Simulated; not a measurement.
# YRbSb2, a composed functional: a self-consistent calculation at fixed positions

Program: an electronic-structure code (development build), plane waves with its own PAW datasets. The cell is a known structure type with other elements put in, then strained and with its atoms displaced. It was generated, and needn't be a real material.

## Input

Lengths are in Å, energies in eV and positions fractional. Keys for the starting density, mixing and convergence are left out.

```yaml
crystal:
  lattice:
    - [4.156704, -0.007405, 0.035432]
    - [-2.084765, 3.618226, 0.004648]
    - [-2.01383, 1.257126, 7.833832]
  atoms:
    - { symbol: "Y", position: [0.495295, 0.504387, 0.503948] }
    - { symbol: Rb, position: [0.000699, 0.99359, 0.999665] }
    - { symbol: Sb, position: [0.228033, 0.760503, 0.692044] }
    - { symbol: Sb, position: [0.773413, 0.227206, 0.311923] }
kpoints:
  mp_grid: { grid: [3, 3, 2], shift: [0, 0, 0] }
magnetization:
  spin_polarized: false
scf:
  occupations: { method: fermi_dirac, width: 0.145 }
hamiltonian:
  pseudopotentials: { kind: paw }
  xc: { exchange: pbe, correlation: pbe, exx: { coeff: 0.402 } }
basis:
  ecutwfc: 420
```

## Result

The hybrid ran on the mesh above. Its free energy and density were then corrected to a 5×5×3 mesh, by adding the change that a PBE run showed between the two meshes.

- Free energy: -20104.2691 eV per cell, -5026.0673 eV per atom (its zero depends on the PAW datasets)
- Valence electrons: 50
- k-points at the start of the run: 10
- Spin: not polarised

Electrons near each atom are the smooth valence density's integral over a sphere (radii in Å: Y 1.40, Rb 1.40, Sb 1.40). The spheres may overlap, only waves up to 11 Å⁻¹ are summed, and the values aren't ionic charges.

| Atom | Electrons |
|---|---|
| Y 1 | 9.16 |
| Rb 2 | 7.52 |
| Sb 3 | 13.31 |
| Sb 4 | 13.29 |

Long-wave Fourier components of the smooth valence density, as its integral over the cell times exp(-iG·r), in electrons:

| h k l | d, Å | Re | Im |
|---|---|---|---|
| 0 0 1 | 7.843 | -12.0 | 0.39 |
| 0 0 2 | 3.921 | -3.62 | 0.07 |
| 1 0 0 | 3.567 | 1.70 | -0.23 |
| 0 1 0 | 3.566 | 0.91 | 0.49 |
| 1 -1 -1 | 3.563 | 1.48 | -0.85 |
| 0 1 1 | 3.467 | -8.08 | -0.62 |
| 1 -1 0 | 3.459 | -8.22 | 0.97 |
| 1 0 -1 | 3.420 | -8.31 | 0.15 |
| 1 0 1 | 3.098 | 25.6 | -0.25 |
| 1 -1 -2 | 3.064 | 25.4 | 0.07 |
| 0 1 -1 | 3.062 | 25.6 | 0.96 |
| 0 1 2 | 2.884 | 9.36 | 0.70 |
| 1 -1 1 | 2.876 | 8.97 | -0.89 |
| 1 0 -2 | 2.829 | 8.71 | -0.22 |

This state isn't known to be the ground state.
